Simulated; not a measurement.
# Cd2Cr4O8, PBE +U: a self-consistent calculation at fixed positions

Program: an electronic-structure code (development build), plane waves with its own PAW datasets. The cell is strained, with displaced atoms. It was generated, and needn't be a real material.

## Input

Lengths are in Å, energies in eV and positions fractional. Keys for the starting density, mixing and convergence are left out.

```yaml
crystal:
  lattice:
    - [-0.016695, 4.335283, 4.283728]
    - [4.193425, 0.020681, 4.246352]
    - [4.147089, 4.251571, 0.067017]
  atoms:
    - { symbol: Cd, position: [0.93797, 0.038005, 0.01294] }
    - { symbol: Cd, position: [0.208467, 0.288424, 0.253389] }
    - { symbol: Cr, position: [0.622012, 0.638569, 0.625697] }
    - { symbol: Cr, position: [0.151887, 0.589883, 0.628934] }
    - { symbol: Cr, position: [0.615502, 0.649674, 0.149898] }
    - { symbol: Cr, position: [0.588512, 0.117845, 0.657205] }
    - { symbol: O, position: [0.395704, 0.36832, 0.367958] }
    - { symbol: O, position: [0.374793, 0.894747, 0.824807] }
    - { symbol: O, position: [0.43061, 0.361313, 0.846246] }
    - { symbol: O, position: [0.870047, 0.439941, 0.837833] }
    - { symbol: O, position: [0.831003, 0.401826, 0.38075] }
    - { symbol: O, position: [0.834384, 0.864572, 0.908411] }
    - { symbol: O, position: [0.381406, 0.862443, 0.377642] }
    - { symbol: O, position: [0.892166, 0.813611, 0.418249] }
kpoints:
  mp_grid: { grid: [4, 4, 4], shift: [0.0, 0.0, 0.0] }
magnetization:
  spin_polarized: true
scf:
  occupations: { method: tetrahedron }
hamiltonian:
  pseudopotentials: { kind: paw }
  xc: pbe
  hubbard:
    projectors: all-electron-ortho-atomic
    sites: [{ species: Cr, l: d, u_eff: 3.28 }]
basis:
  ecutwfc: 420
```

## Result

- Free energy: -34551.3306 eV per cell, -2467.9522 eV per atom (its zero depends on the PAW datasets)
- Valence electrons: 144
- k-points at the start of the run: 36
- Spin: collinear
- Total spin moment of the cell: about 0.0 μB

Electrons near each atom are the smooth valence density's integral over a sphere (radii in Å: Cd 1.40, Cr 1.40, O 0.95). The spheres may overlap, only waves up to 11 Å⁻¹ are summed, and the values aren't ionic charges. The spin moments are the program's own, from other spheres that don't overlap.

| Atom | Electrons | Spin moment, μB |
|---|---|---|
| Cd 1 | 19.42 | 0.00 |
| Cd 2 | 19.63 | 0.00 |
| Cr 3 | 14.18 | -2.34 |
| Cr 4 | 13.74 | -2.35 |
| Cr 5 | 14.22 | 2.27 |
| Cr 6 | 13.94 | 2.29 |
| O 7 | 5.77 | 0.00 |
| O 8 | 5.76 | 0.00 |
| O 9 | 5.82 | 0.02 |
| O 10 | 5.81 | 0.01 |
| O 11 | 5.84 | -0.01 |
| O 12 | 5.82 | 0.00 |
| O 13 | 5.78 | 0.03 |
| O 14 | 5.76 | 0.01 |

Long-wave Fourier components of the smooth valence density, as the integral over the cell of the density times exp(-iG·r), in electrons:

| h k l | d, Å | Re | Im |
|---|---|---|---|
| 1 0 0 | 4.937 | -4.03 | 6.26 |
| 1 1 1 | 4.911 | -0.44 | 2.13 |
| 0 1 0 | 4.881 | -6.36 | -0.39 |
| 0 0 1 | 4.809 | -2.67 | 1.47 |
| 1 0 1 | 4.282 | 2.57 | 1.45 |
| 1 1 0 | 4.231 | -8.60 | 1.46 |
| 0 1 1 | 4.178 | 7.77 | -1.23 |
| 2 1 1 | 3.047 | 25.1 | 6.04 |
| 1 -1 0 | 3.013 | 23.2 | 11.3 |
| 1 2 1 | 2.984 | 25.7 | -3.80 |
| 0 1 -1 | 2.973 | 27.5 | -7.20 |
| 1 1 2 | 2.968 | 27.1 | 6.71 |
| 1 0 -1 | 2.962 | 24.6 | 15.0 |
| 2 0 1 | 2.600 | 12.9 | 27.6 |

This state isn't known to be the ground state.
